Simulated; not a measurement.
# Co8Sc8, PBE: a self-consistent calculation at fixed positions

Program: an electronic-structure code (development build), plane waves with its own PAW datasets. The cell is strained, with displaced atoms. It was generated, and needn't be a real material.

## Input

Lengths are in Å, energies in eV and positions fractional. Keys for the starting density, mixing and convergence are left out.

```yaml
crystal:
  lattice:
    - [6.194874, -0.011695, -0.004548]
    - [-0.011695, 6.158918, -0.01519]
    - [-0.004548, -0.01519, 6.13775]
  atoms:
    - { symbol: Co, position: [0.994417, 0.014378, 0.00862] }
    - { symbol: Co, position: [0.014051, 0.963786, 0.514276] }
    - { symbol: Co, position: [0.972329, 0.513068, 0.990476] }
    - { symbol: Co, position: [0.001571, 0.525107, 0.511043] }
    - { symbol: Co, position: [0.505811, 0.009514, 0.971843] }
    - { symbol: Co, position: [0.529791, 0.970695, 0.488728] }
    - { symbol: Co, position: [0.509516, 0.521057, 0.997261] }
    - { symbol: Co, position: [0.487896, 0.49141, 0.474682] }
    - { symbol: Sc, position: [0.247861, 0.262573, 0.243793] }
    - { symbol: Sc, position: [0.214522, 0.230864, 0.722714] }
    - { symbol: Sc, position: [0.243259, 0.755579, 0.21569] }
    - { symbol: Sc, position: [0.2378, 0.752467, 0.75559] }
    - { symbol: Sc, position: [0.748849, 0.236076, 0.257658] }
    - { symbol: Sc, position: [0.748323, 0.240478, 0.724975] }
    - { symbol: Sc, position: [0.788675, 0.777915, 0.242851] }
    - { symbol: Sc, position: [0.724507, 0.796917, 0.772404] }
kpoints:
  mp_grid: { grid: [3, 3, 3], shift: [0.0, 0.5, 0.5] }
magnetization:
  spin_polarized: false
scf:
  occupations: { method: fermi_dirac }
  lower_state_search: "off"
hamiltonian:
  pseudopotentials: { kind: paw }
  xc: pbe
basis:
  ecutwfc: 420
```

## Result

- Free energy: -58098.6080 eV per cell, -3631.1630 eV per atom (its zero depends on the PAW datasets)
- Energy extrapolated to zero smearing: -58098.4669 eV per cell
- Valence electrons: 224
- k-points at the start of the run: 14
- Spin: not polarised

Electrons near each atom are the smooth valence density's integral over a sphere (radii in Å: Co 1.39, Sc 1.40). The spheres may overlap, only waves up to 11 Å⁻¹ are summed, and the values aren't ionic charges.

| Atom | Electrons |
|---|---|
| Co 1 | 16.97 |
| Co 2 | 16.94 |
| Co 3 | 16.72 |
| Co 4 | 16.75 |
| Co 5 | 16.89 |
| Co 6 | 16.80 |
| Co 7 | 16.64 |
| Co 8 | 16.65 |
| Sc 9 | 9.75 |
| Sc 10 | 9.87 |
| Sc 11 | 9.91 |
| Sc 12 | 9.95 |
| Sc 13 | 9.86 |
| Sc 14 | 9.88 |
| Sc 15 | 10.08 |
| Sc 16 | 10.18 |

Long-wave Fourier components of the smooth valence density, as its integral over the cell times exp(-iG·r), in electrons:

| h k l | d, Å | Re | Im |
|---|---|---|---|
| 1 0 0 | 6.195 | 3.96 | 4.90 |
| 0 1 0 | 6.159 | 6.28 | 8.72 |
| 0 0 1 | 6.138 | 0.97 | 1.93 |
| 1 -1 0 | 4.376 | -0.06 | 2.15 |
| 1 0 -1 | 4.363 | -0.46 | 1.54 |
| 1 1 0 | 4.359 | 0.97 | 7.09 |
| 0 1 -1 | 4.358 | 0.87 | -4.67 |
| 1 0 1 | 4.357 | -0.87 | 4.65 |
| 0 1 1 | 4.337 | -0.21 | 4.19 |
| 1 -1 1 | 3.567 | -1.86 | -5.71 |
| 1 1 -1 | 3.562 | -4.28 | -4.14 |
| 1 -1 -1 | 3.559 | 2.36 | 5.77 |
| 1 1 1 | 3.546 | 4.62 | -13.3 |
| 2 0 0 | 3.097 | 50.2 | -6.33 |

This state isn't known to be the ground state.
